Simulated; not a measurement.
# IrO6Ba2Sr, PBE with spin-orbit coupling: a self-consistent calculation at fixed positions

Program: an electronic-structure code (development build), plane waves with its own PAW datasets. The cell is strained, with displaced atoms. It was generated, and needn't be a real material.

## Input

Lengths are in Å, energies in eV and positions fractional. Keys for the starting density, mixing and convergence are left out.

```yaml
crystal:
  lattice:
    - [5.919069, -0.005405, -0.023534]
    - [2.911781, 5.144271, -0.024819]
    - [2.895601, 1.683781, 4.879422]
  atoms:
    - { symbol: Ir, position: [0.511149, 0.48761, 0.490415] }
    - { symbol: O, position: [0.718048, 0.760419, 0.255056] }
    - { symbol: O, position: [0.286358, 0.708649, 0.718026] }
    - { symbol: O, position: [0.70239, 0.269692, 0.738686] }
    - { symbol: O, position: [0.272781, 0.258433, 0.737135] }
    - { symbol: O, position: [0.256735, 0.763654, 0.285753] }
    - { symbol: O, position: [0.732804, 0.283637, 0.263521] }
    - { symbol: Ba, position: [0.262448, 0.225355, 0.257517] }
    - { symbol: Ba, position: [0.739847, 0.7546, 0.78547] }
    - { symbol: Sr, position: [0.982399, 0.02923, 0.015945] }
kpoints:
  mp_grid: { grid: [4, 4, 4], shift: [0.0, 0.0, 0.5] }
magnetization:
  noncollinear: true
  spin_orbit: true
scf:
  occupations: { method: fermi_dirac }
hamiltonian:
  pseudopotentials: { kind: paw_fr }
  xc: pbe
basis:
  ecutwfc: 420
```

## Result

- Free energy: -30829.6613 eV per cell, -3082.9661 eV per atom (its zero depends on the PAW datasets)
- Energy extrapolated to zero smearing: -30829.5694 eV per cell
- Valence electrons: 83
- k-points at the start of the run: 32
- Spin: spinor wavefunctions, with every site's spin moment under 0.01 μB

Electrons near each atom are the smooth valence density's integral over a sphere (radii in Å: Ir 1.40, O 0.95, Ba 1.40, Sr 1.40). The spheres may overlap, only waves up to 11 Å⁻¹ are summed, and the values aren't ionic charges.

| Atom | Electrons |
|---|---|
| Ir 1 | 17.09 |
| O 2 | 5.66 |
| O 3 | 5.69 |
| O 4 | 5.74 |
| O 5 | 5.68 |
| O 6 | 5.69 |
| O 7 | 5.82 |
| Ba 8 | 7.38 |
| Ba 9 | 7.37 |
| Sr 10 | 8.56 |

Long-wave Fourier components of the smooth valence density, as its integral over the cell times exp(-iG·r), in electrons:

| h k l | d, Å | Re | Im |
|---|---|---|---|
| 0 0 1 | 4.895 | -8.82 | -1.64 |
| 1 0 0 | 4.875 | -12.6 | 1.47 |
| 0 1 0 | 4.870 | -7.71 | -2.21 |
| 1 1 1 | 4.800 | -14.2 | -1.84 |
| 1 1 0 | 4.225 | 18.3 | -0.82 |
| 1 0 1 | 4.203 | 19.0 | 1.54 |
| 0 1 1 | 4.198 | 18.8 | -2.40 |
| 1 0 -1 | 3.001 | 12.4 | 3.42 |
| 0 1 -1 | 3.001 | 12.1 | 1.83 |
| 1 -1 0 | 2.982 | 12.6 | -1.10 |
| 2 1 1 | 2.959 | 13.1 | -2.04 |
| 1 1 2 | 2.959 | 12.9 | -0.86 |
| 1 2 1 | 2.955 | 11.8 | -1.49 |
| 1 1 -1 | 2.564 | -3.48 | 0.44 |

This state isn't known to be the ground state.
